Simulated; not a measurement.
# Cs2Au2Cl6, Hartree-Fock: a self-consistent calculation at fixed positions

Program: an electronic-structure code (development build), plane waves with its own PAW datasets. The cell is strained, with displaced atoms. It was generated, and needn't be a real material.

## Input

Lengths are in Å, energies in eV and positions fractional. Keys for the starting density, mixing and convergence are left out.

```yaml
crystal:
  lattice:
    - [-0.011418, 5.283099, 5.306972]
    - [5.208097, -0.045771, 5.341325]
    - [5.180695, 5.290049, -0.018369]
  atoms:
    - { symbol: Cs, position: [0.252213, 0.228818, 0.268482] }
    - { symbol: Cs, position: [0.762759, 0.725118, 0.754673] }
    - { symbol: Au, position: [0.526953, 0.507326, 0.469643] }
    - { symbol: Au, position: [0.982732, 0.073618, 0.953783] }
    - { symbol: Cl, position: [0.792993, 0.268858, 0.245292] }
    - { symbol: Cl, position: [0.282457, 0.73499, 0.262695] }
    - { symbol: Cl, position: [0.225994, 0.699316, 0.813753] }
    - { symbol: Cl, position: [0.817159, 0.21347, 0.744836] }
    - { symbol: Cl, position: [0.251887, 0.242141, 0.725639] }
    - { symbol: Cl, position: [0.77719, 0.748818, 0.250256] }
kpoints:
  mp_grid: { grid: [2, 2, 2], shift: [0, 0, 0] }
magnetization:
  spin_polarized: false
scf:
  occupations: { method: fermi_dirac }
hamiltonian:
  pseudopotentials: { kind: paw }
  xc: hf
basis:
  ecutwfc: 420
```

## Result

The hybrid ran on the mesh above. Its free energy and density were then corrected to a 3×3×3 mesh, by adding the change that a PBE run showed between the two meshes.

- Free energy: -43643.7085 eV per cell, -4364.3708 eV per atom (its zero depends on the PAW datasets)
- Valence electrons: 98
- k-points at the start of the run: 8
- Spin: not polarised

Electrons near each atom are the smooth valence density's integral over a sphere (radii in Å: Cs 1.40, Au 1.40, Cl 1.28). The spheres may overlap, only waves up to 11 Å⁻¹ are summed, and the values aren't ionic charges.

| Atom | Electrons |
|---|---|
| Cs 1 | 6.67 |
| Cs 2 | 6.66 |
| Au 3 | 17.79 |
| Au 4 | 17.81 |
| Cl 5 | 6.35 |
| Cl 6 | 6.31 |
| Cl 7 | 6.26 |
| Cl 8 | 6.53 |
| Cl 9 | 6.23 |
| Cl 10 | 6.24 |

Long-wave Fourier components of the smooth valence density, as the integral over the cell of the density times exp(-iG·r), in electrons:

| h k l | d, Å | Re | Im |
|---|---|---|---|
| 0 1 0 | 6.138 | -3.77 | -6.23 |
| 0 0 1 | 6.095 | -0.25 | 0.77 |
| 1 0 0 | 6.086 | 5.02 | 3.69 |
| 1 1 1 | 6.068 | -0.59 | -0.19 |
| 1 1 0 | 5.333 | 28.8 | -10.6 |
| 1 0 1 | 5.309 | 30.3 | 8.71 |
| 0 1 1 | 5.200 | 30.0 | 2.41 |
| 0 1 -1 | 3.781 | 21.6 | -9.61 |
| 2 1 1 | 3.744 | 27.0 | 1.04 |
| 1 -1 0 | 3.729 | 25.2 | 8.48 |
| 1 2 1 | 3.729 | 25.4 | -6.42 |
| 1 0 -1 | 3.718 | 25.7 | -9.17 |
| 1 1 2 | 3.701 | 26.1 | 10.5 |
| 1 2 0 | 3.221 | -9.31 | -6.34 |

This state isn't known to be the ground state.
